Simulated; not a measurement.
# Ba3V2O8, r2SCAN: a self-consistent calculation at fixed positions

Program: an electronic-structure code (development build), plane waves with its own PAW datasets. The cell is strained, with displaced atoms. It was generated, and needn't be a real material.

## Input

Lengths are in Å, energies in eV and positions fractional. Keys for the starting density, mixing and convergence are left out.

```yaml
crystal:
  lattice:
    - [2.93393902, 1.61221291, 7.15494738]
    - [-2.88925248, 1.60534643, 7.1383597]
    - [0.01639672, -3.37835195, 7.18446819]
  atoms:
    - { symbol: Ba, position: [0.00597714, 0.00118038, 0.99736967] }
    - { symbol: Ba, position: [0.78990639, 0.80322212, 0.79349182] }
    - { symbol: Ba, position: [0.20367979, 0.20472569, 0.21076294] }
    - { symbol: V, position: [0.58667796, 0.59308551, 0.59409802] }
    - { symbol: V, position: [0.41008663, 0.40086195, 0.40752673] }
    - { symbol: O, position: [0.6642886, 0.67722938, 0.66986612] }
    - { symbol: O, position: [0.32588331, 0.33524073, 0.33708746] }
    - { symbol: O, position: [0.72387216, 0.2466556, 0.7334232] }
    - { symbol: O, position: [0.71975834, 0.72393396, 0.2582066] }
    - { symbol: O, position: [0.25298923, 0.72512822, 0.72409826] }
    - { symbol: O, position: [0.27607164, 0.74424013, 0.27925088] }
    - { symbol: O, position: [0.74783771, 0.28517097, 0.26916669] }
    - { symbol: O, position: [0.27386972, 0.28130049, 0.74299205] }
kpoints:
  mp_grid: { grid: [4, 4, 4], shift: [0.5, 0.0, 0.0] }
magnetization:
  spin_polarized: false
scf:
  occupations: { method: fermi_dirac, width: 0.0171 }
  lower_state_search: "off"
hamiltonian:
  pseudopotentials: { kind: paw }
  xc: r2scan
basis:
  ecutwfc: 500
```

## Result

- Free energy: -28295.4442 eV per cell, -2176.5726 eV per atom (its zero depends on the PAW datasets)
- Energy extrapolated to zero smearing: -28295.4442 eV per cell
- Valence electrons: 104
- k-points at the start of the run: 32
- Spin: not polarised

Electrons near each atom are the smooth valence density's integral over a sphere (radii in Å: Ba 1.40, V 1.40, O 0.95). The spheres may overlap, only waves up to 11 Å⁻¹ are summed, and the values aren't ionic charges.

| Atom | Electrons |
|---|---|
| Ba 1 | 7.33 |
| Ba 2 | 7.34 |
| Ba 3 | 7.33 |
| V 4 | 15.53 |
| V 5 | 15.94 |
| O 6 | 5.72 |
| O 7 | 5.86 |
| O 8 | 5.77 |
| O 9 | 5.80 |
| O 10 | 5.81 |
| O 11 | 5.77 |
| O 12 | 5.79 |
| O 13 | 5.80 |

Long-wave Fourier components of the smooth valence density, as the integral over the cell of the density times exp(-iG·r), in electrons:

| h k l | d, Å | Re | Im |
|---|---|---|---|
| 1 1 1 | 7.159 | 1.30 | -0.23 |
| 1 0 0 | 4.898 | -17.4 | -0.52 |
| 0 1 0 | 4.878 | -16.5 | -0.15 |
| 0 0 1 | 4.874 | -17.2 | 0.32 |
| 1 0 1 | 4.572 | 9.90 | 0.57 |
| 0 1 1 | 4.563 | 9.23 | 0.65 |
| 1 1 0 | 4.497 | 9.65 | -0.05 |
| 1 1 2 | 3.682 | -16.9 | 0.20 |
| 2 1 1 | 3.667 | -16.4 | -0.95 |
| 1 2 1 | 3.645 | -17.0 | 0.19 |
| 2 2 2 | 3.579 | -26.2 | -1.29 |
| 2 1 2 | 3.285 | 20.7 | -0.08 |
| 1 2 2 | 3.272 | 21.0 | 0.61 |
| 2 2 1 | 3.230 | 19.9 | 0.76 |

This state isn't known to be the ground state.
